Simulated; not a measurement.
# SnSb, a composed functional: a self-consistent calculation at fixed positions

Program: an electronic-structure code (development build), plane waves with its own PAW datasets. The cell is a known structure type with other elements put in, at an estimated volume, with no exact symmetry. It was generated, and needn't be a real material.

## Input

Lengths are in Å, energies in eV and positions fractional. Keys for the starting density, mixing and convergence are left out.

```yaml
crystal:
  lattice:
    - [-0.01380081, 3.17033548, 3.16698992]
    - [3.14757204, -0.00591421, 3.15910332]
    - [3.14673886, 3.1616157, -0.00508103]
  atoms:
    - { symbol: Sn, position: [0.975461, 0.074679, 0.966327] }
    - { symbol: Sb, position: [0.312253, 0.254458, 0.151722] }
kpoints:
  mp_grid: { grid: [5, 5, 5], shift: [0.5, 0.5, 0.0] }
magnetization:
  spin_polarized: false
scf:
  occupations: { method: fermi_dirac }
  lower_state_search: "off"
hamiltonian:
  pseudopotentials: { kind: paw }
  xc: { exchange: rpbe, correlation: lyp }
basis:
  ecutwfc: 420
```

## Result

- Free energy: -12516.4495 eV per cell, -6258.2247 eV per atom (its zero depends on the PAW datasets)
- Energy extrapolated to zero smearing: -12516.4200 eV per cell
- Valence electrons: 29
- k-points at the start of the run: 63
- Spin: not polarised

Electrons near each atom are the smooth valence density's integral over a sphere (radii in Å: Sn 1.40, Sb 1.40). The spheres may overlap, only waves up to 11 Å⁻¹ are summed, and the values aren't ionic charges.

| Atom | Electrons |
|---|---|
| Sn 1 | 12.49 |
| Sb 2 | 13.39 |

Long-wave Fourier components of the smooth valence density, as its integral over the cell times exp(-iG·r), in electrons:

| h k l | d, Å | Re | Im |
|---|---|---|---|
| 1 0 0 | 3.664 | 5.43 | -8.10 |
| 0 1 0 | 3.652 | 8.15 | -14.6 |
| 0 0 1 | 3.650 | 15.2 | -6.40 |
| 1 1 1 | 3.643 | 7.39 | 9.14 |
| 1 0 1 | 3.169 | -1.09 | 0.97 |
| 1 1 0 | 3.166 | -0.38 | 1.15 |
| 0 1 1 | 3.154 | 0.53 | -7.30 |
| 1 -1 0 | 2.241 | 11.2 | 1.15 |
| 2 1 1 | 2.240 | 12.5 | -0.98 |
| 1 0 -1 | 2.239 | 9.55 | -5.97 |
| 0 1 -1 | 2.239 | 10.0 | -7.82 |
| 1 1 2 | 2.230 | 10.5 | 5.49 |
| 1 2 1 | 2.230 | 11.5 | -2.13 |
| 2 0 1 | 1.913 | 5.12 | 7.84 |

This state isn't known to be the ground state.
